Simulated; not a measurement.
# Ni2Na2F6, PBE: a self-consistent calculation at fixed positions

Program: an electronic-structure code (development build), plane waves with its own PAW datasets. The cell is strained, with displaced atoms. It was generated, and needn't be a real material.

## Input

Lengths are in Å, energies in eV and positions fractional. Keys for the starting density, mixing and convergence are left out.

```yaml
crystal:
  lattice:
    - [2.950183, -0.044356, -0.018471]
    - [1.548692, -4.870598, -0.051022]
    - [0.045082, -0.061464, -7.243981]
  symmetry: { detect: false, time_reversal: true }
  atoms:
    - { symbol: Ni, position: [0.024743, 0.971186, 0.01963], spin: 2.0 }
    - { symbol: Ni, position: [0.020492, 0.001888, 0.513006], spin: 2.0 }
    - { symbol: Na, position: [0.293241, 0.491163, 0.733099] }
    - { symbol: Na, position: [0.718093, 0.493779, 0.257737] }
    - { symbol: F, position: [0.961461, 0.132928, 0.745159] }
    - { symbol: F, position: [0.157359, 0.838715, 0.22949] }
    - { symbol: F, position: [0.568829, 0.783639, 0.943657] }
    - { symbol: F, position: [0.341663, 0.26369, 0.467235] }
    - { symbol: F, position: [0.423692, 0.226485, 0.06062] }
    - { symbol: F, position: [0.635843, 0.753164, 0.565852] }
kpoints:
  mp_grid: { grid: [6, 4, 3], shift: [0.0, 0.0, 0.0] }
magnetization:
  spin_polarized: true
scf:
  occupations: { method: tetrahedron }
  lower_state_search: standard
hamiltonian:
  pseudopotentials: { kind: paw }
  xc: pbe
basis:
  ecutwfc: 420
```

## Result

- Free energy: -19504.1468 eV per cell, -1950.4147 eV per atom (its zero depends on the PAW datasets)
- Valence electrons: 96
- k-points at the start of the run: 38
- Spin: collinear
- Total spin moment of the cell: about 0.0 μB

Electrons near each atom are the smooth valence density's integral over a sphere (radii in Å: Ni 1.38, Na 1.40, F 0.96). The spheres may overlap, only waves up to 11 Å⁻¹ are summed, and the values aren't ionic charges. The spin moments are the program's own, from other spheres that don't overlap.

| Atom | Electrons | Spin moment, μB |
|---|---|---|
| Ni 1 | 19.48 | 1.44 |
| Ni 2 | 18.22 | -1.53 |
| Na 3 | 8.48 | 0.00 |
| Na 4 | 8.54 | 0.00 |
| F 5 | 6.79 | -0.04 |
| F 6 | 6.89 | 0.03 |
| F 7 | 6.87 | 0.11 |
| F 8 | 6.77 | -0.09 |
| F 9 | 6.77 | 0.09 |
| F 10 | 6.77 | -0.09 |

Long-wave Fourier components of the smooth valence density, as the integral over the cell of the density times exp(-iG·r), in electrons:

| h k l | d, Å | Re | Im |
|---|---|---|---|
| 0 0 1 | 7.243 | -0.86 | 0.51 |
| 0 1 0 | 4.846 | 25.4 | 2.51 |
| 0 1 1 | 4.059 | 5.77 | 4.72 |
| 0 1 -1 | 3.997 | 1.41 | 3.44 |
| 0 0 2 | 3.621 | 20.8 | -10.9 |
| 0 1 2 | 2.925 | 33.8 | -4.40 |
| 0 1 -2 | 2.878 | 32.8 | 6.79 |
| 1 1 0 | 2.845 | 24.2 | -4.40 |
| 1 0 0 | 2.798 | 14.9 | -7.41 |
| 1 1 1 | 2.663 | -1.90 | -0.44 |
| 1 1 -1 | 2.633 | 6.41 | 3.99 |
| 1 0 1 | 2.616 | 0.20 | 0.44 |
| 1 0 -1 | 2.604 | -5.02 | -0.58 |
| 0 2 0 | 2.423 | 14.2 | 6.24 |

This state isn't known to be the ground state.
